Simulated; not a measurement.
# Ge12Rh4, a composed functional: a self-consistent calculation at fixed positions

Program: an electronic-structure code (development build), plane waves with its own PAW datasets. The cell is a known structure type with other elements put in, then strained and with its atoms displaced. It was generated, and needn't be a real material.

## Input

Lengths are in Å, energies in eV and positions fractional. Keys for the starting density, mixing and convergence are left out.

```yaml
crystal:
  lattice:
    - [6.06625, -0.024703, -0.05611]
    - [-0.024703, 5.997289, 0.177803]
    - [-0.058287, 0.184702, 6.1588]
  atoms:
    - { symbol: Ge, position: [0.142514, 0.347487, 0.997408] }
    - { symbol: Ge, position: [0.345995, 0.850202, 0.000159] }
    - { symbol: Ge, position: [0.846542, 0.655558, 0.990492] }
    - { symbol: Ge, position: [0.651521, 0.15169, 0.000141] }
    - { symbol: Ge, position: [0.351286, 0.840042, 0.501776] }
    - { symbol: Ge, position: [0.168847, 0.341865, 0.492686] }
    - { symbol: Ge, position: [0.650604, 0.153123, 0.495808] }
    - { symbol: Ge, position: [0.837662, 0.646458, 0.496796] }
    - { symbol: Ge, position: [0.99973, 0.00523, 0.264256] }
    - { symbol: Ge, position: [0.002688, 0.006433, 0.752614] }
    - { symbol: Ge, position: [0.505206, 0.511934, 0.749559] }
    - { symbol: Ge, position: [0.49209, 0.49346, 0.250527] }
    - { symbol: Rh, position: [0.345096, 0.152735, 0.263795] }
    - { symbol: Rh, position: [0.15521, 0.654517, 0.749633] }
    - { symbol: Rh, position: [0.639903, 0.853694, 0.254009] }
    - { symbol: Rh, position: [0.834185, 0.36255, 0.745502] }
kpoints:
  mp_grid: { grid: [3, 3, 3], shift: [0.5, 0.5, 0.5] }
magnetization:
  spin_polarized: false
scf:
  occupations: { method: fermi_dirac }
  lower_state_search: "off"
hamiltonian:
  pseudopotentials: { kind: paw }
  xc: { exchange: r2scan, correlation: pbesol }
basis:
  ecutwfc: 500
```

## Result

- Free energy: -77376.4879 eV per cell, -4836.0305 eV per atom (its zero depends on the PAW datasets)
- Energy extrapolated to zero smearing: -77376.3735 eV per cell
- Valence electrons: 236
- k-points at the start of the run: 14
- Spin: not polarised

Electrons near each atom are the smooth valence density's integral over a sphere (radii in Å: Ge 1.40, Rh 1.40). The spheres may overlap, only waves up to 11 Å⁻¹ are summed, and the values aren't ionic charges.

| Atom | Electrons |
|---|---|
| Ge 1 | 13.54 |
| Ge 2 | 13.48 |
| Ge 3 | 13.42 |
| Ge 4 | 13.53 |
| Ge 5 | 13.74 |
| Ge 6 | 13.53 |
| Ge 7 | 13.55 |
| Ge 8 | 13.68 |
| Ge 9 | 13.50 |
| Ge 10 | 13.46 |
| Ge 11 | 13.68 |
| Ge 12 | 13.62 |
| Rh 13 | 17.58 |
| Rh 14 | 17.38 |
| Rh 15 | 17.37 |
| Rh 16 | 17.45 |

Long-wave Fourier components of the smooth valence density, as its integral over the cell times exp(-iG·r), in electrons:

| h k l | d, Å | Re | Im |
|---|---|---|---|
| 0 0 1 | 6.150 | -3.15 | 0.02 |
| 1 0 0 | 6.065 | -3.50 | -0.49 |
| 0 1 0 | 5.989 | -0.60 | -0.05 |
| 0 1 1 | 4.424 | -3.95 | -31.3 |
| 1 0 -1 | 4.359 | 4.62 | -29.9 |
| 1 0 1 | 4.279 | 0.10 | 31.4 |
| 1 -1 0 | 4.277 | -2.09 | -0.47 |
| 1 1 0 | 4.246 | -2.08 | -2.91 |
| 0 1 -1 | 4.168 | 2.89 | 32.9 |
| 1 -1 -1 | 3.607 | -5.95 | 31.9 |
| 1 1 1 | 3.543 | 2.28 | 32.6 |
| 1 1 -1 | 3.447 | -2.25 | -31.9 |
| 1 -1 1 | 3.424 | 0.13 | -29.6 |
| 0 0 2 | 3.075 | -4.64 | 6.96 |

This state isn't known to be the ground state.
